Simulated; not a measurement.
# YGe2Rh2, revPBE: a self-consistent calculation at fixed positions

Program: an electronic-structure code (development build), plane waves with its own PAW datasets. The cell is strained, with displaced atoms. It was generated, and needn't be a real material.

## Input

Lengths are in Å, energies in eV and positions fractional. Keys for the starting density, mixing and convergence are left out.

```yaml
crystal:
  lattice:
    - [0.042347, 3.907593, -0.037979]
    - [4.014735, 0.042347, 0.050686]
    - [1.965495, 2.02221, -5.20738]
  atoms:
    - { symbol: "Y", position: [0.010615, 0.998989, 0.990783] }
    - { symbol: Ge, position: [0.35853, 0.398823, 0.249449] }
    - { symbol: Ge, position: [0.61269, 0.636299, 0.768573] }
    - { symbol: Rh, position: [0.746139, 0.248488, 0.49535] }
    - { symbol: Rh, position: [0.227239, 0.765572, 0.497791] }
kpoints:
  mp_grid: { grid: [5, 5, 4], shift: [0.5, 0.0, 0.0] }
magnetization:
  spin_polarized: false
scf:
  occupations: { method: cold, width: 0.0404 }
  lower_state_search: "off"
hamiltonian:
  pseudopotentials: { kind: paw }
  xc: revpbe
basis:
  ecutwfc: 420
```

## Result

- Free energy: -25271.6487 eV per cell, -5054.3297 eV per atom (its zero depends on the PAW datasets)
- Energy extrapolated to zero smearing: -25271.6488 eV per cell
- Valence electrons: 73
- k-points at the start of the run: 51
- Spin: not polarised

Electrons near each atom are the smooth valence density's integral over a sphere (radii in Å: Y 1.40, Ge 1.40, Rh 1.40). The spheres may overlap, only waves up to 11 Å⁻¹ are summed, and the values aren't ionic charges.

| Atom | Electrons |
|---|---|
| Y 1 | 8.91 |
| Ge 2 | 13.70 |
| Ge 3 | 13.56 |
| Rh 4 | 16.66 |
| Rh 5 | 16.65 |

Long-wave Fourier components of the smooth valence density, as its integral over the cell times exp(-iG·r), in electrons:

| h k l | d, Å | Re | Im |
|---|---|---|---|
| 0 0 1 | 5.212 | -19.2 | -0.23 |
| 0 1 0 | 3.777 | -7.88 | 1.76 |
| 0 1 1 | 3.714 | -10.4 | 3.05 |
| 1 0 1 | 3.681 | -11.1 | -0.76 |
| 1 0 0 | 3.635 | -6.99 | -1.66 |
| 1 1 1 | 2.830 | 3.11 | -2.71 |
| 1 -1 0 | 2.769 | 3.04 | 0.81 |
| 0 1 -1 | 2.660 | 15.0 | -0.78 |
| 1 0 2 | 2.621 | 16.0 | 0.07 |
| 0 0 2 | 2.606 | 5.43 | 3.33 |
| 0 1 2 | 2.595 | 16.8 | -2.00 |
| 1 0 -1 | 2.572 | 14.7 | 1.12 |
| 1 1 0 | 2.491 | 22.4 | 0.46 |
| 1 1 2 | 2.483 | 23.4 | 1.49 |

This state isn't known to be the ground state.
